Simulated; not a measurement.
# Pd2InTb, r2SCAN +U: a self-consistent calculation at fixed positions

Program: an electronic-structure code (development build), plane waves with its own PAW datasets. The cell is a known structure type with other elements put in, at an estimated volume. It was generated, and needn't be a real material.

## Input

Lengths are in Å, energies in eV and positions fractional. Keys for the starting density, mixing and convergence are left out.

```yaml
crystal:
  lattice:
    - [0.0, 3.316324, 3.316324]
    - [3.316324, 0.0, 3.316324]
    - [3.316324, 3.316324, 0.0]
  atoms:
    - { symbol: Pd, position: [0.25, 0.25, 0.25] }
    - { symbol: Pd, position: [0.75, 0.75, 0.75] }
    - { symbol: In, position: [0.0, 0.0, 0.0] }
    - { symbol: Tb, position: [0.5, 0.5, 0.5] }
kpoints:
  mp_grid: { grid: [5, 5, 5], shift: [0.0, 0.0, 0.0] }
magnetization:
  spin_polarized: false
scf:
  occupations: { method: cold, width: 0.1905 }
hamiltonian:
  pseudopotentials: { kind: paw }
  xc: r2scan
  hubbard:
    projectors: all-electron-ortho-atomic
    sites: [{ species: Tb, l: f, u_eff: 7.33 }]
basis:
  ecutwfc: 500
```

## Result

- Free energy: -29537.1096 eV per cell, -7384.2774 eV per atom (its zero depends on the PAW datasets)
- Energy extrapolated to zero smearing: -29537.1147 eV per cell
- Valence electrons: 68
- k-points at the start of the run: 63 (the crystal's symmetry wasn't imposed)
- Spin: not polarised

Electrons near each atom are the smooth valence density's integral over a sphere (radii in Å: Pd 1.40, In 1.40, Tb 1.40). The spheres may overlap, only waves up to 11 Å⁻¹ are summed, and the values aren't ionic charges.

| Atom | Electrons |
|---|---|
| Pd 1 | 17.44 |
| Pd 2 | 17.44 |
| In 3 | 11.63 |
| Tb 4 | 16.86 |

Eigenvalues of the Hubbard occupation matrices (for one spin):

- Tb 4 4f: 0.01 0.01 0.01 1.00 1.00 1.00 1.00

Long-wave Fourier components of the smooth valence density, as its integral over the cell times exp(-iG·r), in electrons:

| h k l | d, Å | Re | Im |
|---|---|---|---|
| 0 1 0 | 3.829 | -4.42 | 0.00 |
| 1 0 0 | 3.829 | -4.42 | 0.00 |
| 0 0 1 | 3.829 | -4.42 | 0.00 |
| 1 1 1 | 3.829 | -4.42 | 0.00 |
| 1 1 0 | 3.316 | -4.61 | 0.00 |
| 0 1 1 | 3.316 | -4.61 | 0.00 |
| 1 0 1 | 3.316 | -4.61 | 0.00 |
| 1 -1 0 | 2.345 | 33.3 | 0.00 |
| 0 1 -1 | 2.345 | 33.3 | 0.00 |
| 1 0 -1 | 2.345 | 33.3 | 0.00 |
| 1 2 1 | 2.345 | 33.3 | 0.00 |
| 2 1 1 | 2.345 | 33.3 | 0.00 |
| 1 1 2 | 2.345 | 33.3 | 0.00 |
| 1 2 0 | 2.000 | -2.83 | 0.00 |

This state isn't known to be the ground state.
